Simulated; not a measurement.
# O7SrNb2Y2, r2SCAN: a self-consistent calculation at fixed positions

Program: an electronic-structure code (development build), plane waves with its own PAW datasets. The cell is a known structure type with other elements put in, at an estimated volume. It was generated, and needn't be a real material.

## Input

Lengths are in Å, energies in eV and positions fractional. Keys for the starting density, mixing and convergence are left out.

```yaml
crystal:
  lattice:
    - [-2.975563, 2.979499, 0.0]
    - [2.975563, 0.0, 9.580589]
    - [2.975563, 2.979499, 0.0]
  atoms:
    - { symbol: O, position: [0.2855, 0.571, 0.7145] }
    - { symbol: O, position: [0.7145, 0.429, 0.2855] }
    - { symbol: Sr, position: [0.0, 0.0, 0.0] }
    - { symbol: O, position: [0.5, 0.0, 0.5] }
    - { symbol: Nb, position: [0.38456, 0.76912, 0.61544] }
    - { symbol: Nb, position: [0.61544, 0.23088, 0.38456] }
    - { symbol: "Y", position: [0.25, 0.5, 0.25] }
    - { symbol: "Y", position: [0.75, 0.5, 0.75] }
    - { symbol: O, position: [0.1073, 0.2146, 0.3927] }
    - { symbol: O, position: [0.3927, 0.7854, 0.1073] }
    - { symbol: O, position: [0.8927, 0.7854, 0.6073] }
    - { symbol: O, position: [0.6073, 0.2146, 0.8927] }
kpoints:
  mp_grid: { grid: [5, 2, 5], shift: [0.5, 0.5, 0.5] }
magnetization:
  spin_polarized: false
scf:
  occupations: { method: methfessel_paxton, width: 0.0643 }
  lower_state_search: "off"
hamiltonian:
  pseudopotentials: { kind: paw }
  xc: r2scan
basis:
  ecutwfc: 500
```

## Result

- Free energy: -24394.7055 eV per cell, -2032.8921 eV per atom (its zero depends on the PAW datasets)
- Energy extrapolated to zero smearing: -24394.7052 eV per cell
- Valence electrons: 100
- k-points at the start of the run: 15
- Spin: not polarised

Electrons near each atom are the smooth valence density's integral over a sphere (radii in Å: O 0.95, Sr 1.40, Nb 1.40, Y 1.40). The spheres may overlap, only waves up to 11 Å⁻¹ are summed, and the values aren't ionic charges.

| Atom | Electrons |
|---|---|
| O 1 | 5.97 |
| O 2 | 5.97 |
| Sr 3 | 7.90 |
| O 4 | 5.64 |
| Nb 5 | 11.66 |
| Nb 6 | 11.66 |
| Y 7 | 9.40 |
| Y 8 | 9.40 |
| O 9 | 5.68 |
| O 10 | 5.68 |
| O 11 | 5.68 |
| O 12 | 5.68 |

Long-wave Fourier components of the smooth valence density, as its integral over the cell times exp(-iG·r), in electrons:

| h k l | d, Å | Re | Im |
|---|---|---|---|
| 0 1 0 | 9.581 | -7.55 | 0.00 |
| 0 2 0 | 4.790 | -3.42 | 0.00 |
| 1 0 0 | 4.113 | -14.4 | 0.00 |
| 1 -1 0 | 4.113 | -14.4 | 0.00 |
| 0 0 1 | 4.113 | -14.4 | 0.00 |
| 0 1 1 | 4.113 | -14.4 | 0.00 |
| 1 1 0 | 3.516 | 15.4 | 0.00 |
| 1 -2 0 | 3.516 | 15.4 | 0.00 |
| 0 1 -1 | 3.516 | 15.4 | 0.00 |
| 0 2 1 | 3.516 | 15.4 | 0.00 |
| 0 3 0 | 3.193 | -20.7 | 0.00 |
| 1 0 1 | 2.979 | 2.77 | 0.00 |
| 1 -1 -1 | 2.976 | 2.76 | 0.00 |
| 1 1 1 | 2.845 | 8.49 | 0.00 |

This state isn't known to be the ground state.
